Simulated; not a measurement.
# Pb3Mg4Ba2, a composed functional: a self-consistent calculation at fixed positions

Program: an electronic-structure code (development build), plane waves with its own PAW datasets. The cell is a crystal's, with a point defect. It was generated, and needn't be a real material.

## Input

Lengths are in Å, energies in eV and positions fractional. Keys for the starting density, mixing and convergence are left out.

```yaml
crystal:
  lattice:
    - [5.049979, -0.123385, 0.139527]
    - [-0.123385, 5.173302, 0.063098]
    - [0.337934, 0.152822, 11.899542]
  atoms:
    - { symbol: Pb, position: [0.524953, 0.014609, 0.137172] }
    - { symbol: Mg, position: [0.023445, 0.986018, 0.995627] }
    - { symbol: Mg, position: [0.445238, 0.501573, 0.008597] }
    - { symbol: Mg, position: [0.042907, 0.520512, 0.612128] }
    - { symbol: Mg, position: [0.460427, 0.01008, 0.377232] }
    - { symbol: Ba, position: [0.0164, 0.444078, 0.243812] }
    - { symbol: Ba, position: [0.552162, 0.01793, 0.748191] }
    - { symbol: Pb, position: [0.951376, 0.991879, 0.509613] }
    - { symbol: Pb, position: [0.501305, 0.503476, 0.519473] }
kpoints:
  mp_grid: { grid: [4, 4, 2], shift: [0.0, 0.0, 0.0] }
magnetization:
  spin_polarized: false
scf:
  occupations: { method: fermi_dirac }
  lower_state_search: "off"
hamiltonian:
  pseudopotentials: { kind: paw }
  xc: { exchange: pbe, correlation: none }
basis:
  ecutwfc: 420
```

## Result

- Free energy: -54686.8161 eV per cell, -6076.3129 eV per atom (its zero depends on the PAW datasets)
- Energy extrapolated to zero smearing: -54686.7301 eV per cell
- Valence electrons: 102
- k-points at the start of the run: 20
- Spin: not polarised

Electrons near each atom are the smooth valence density's integral over a sphere (radii in Å: Pb 1.40, Mg 1.40, Ba 1.40). The spheres may overlap, only waves up to 11 Å⁻¹ are summed, and the values aren't ionic charges.

| Atom | Electrons |
|---|---|
| Pb 1 | 12.17 |
| Mg 2 | 8.80 |
| Mg 3 | 8.80 |
| Mg 4 | 9.06 |
| Mg 5 | 8.92 |
| Ba 6 | 7.34 |
| Ba 7 | 7.33 |
| Pb 8 | 12.17 |
| Pb 9 | 12.19 |

Long-wave Fourier components of the smooth valence density, as its integral over the cell times exp(-iG·r), in electrons:

| h k l | d, Å | Re | Im |
|---|---|---|---|
| 0 0 1 | 11.883 | -12.6 | -8.44 |
| 0 0 2 | 5.941 | 26.2 | -16.9 |
| 0 1 0 | 5.167 | 11.5 | -1.81 |
| 1 0 0 | 5.039 | -10.6 | -2.06 |
| 0 1 1 | 4.786 | 3.57 | -8.64 |
| 1 0 1 | 4.737 | -7.62 | 4.00 |
| 0 1 -1 | 4.692 | 10.2 | 6.52 |
| 1 0 -1 | 4.547 | -4.34 | -10.4 |
| 0 0 3 | 3.961 | -1.70 | 0.50 |
| 1 0 2 | 3.956 | 3.96 | -6.19 |
| 0 1 2 | 3.952 | -2.03 | 12.9 |
| 0 1 -2 | 3.848 | -3.08 | -4.86 |
| 1 0 -2 | 3.740 | 0.88 | 1.05 |
| 1 -1 0 | 3.700 | -0.12 | 5.67 |

This state isn't known to be the ground state.
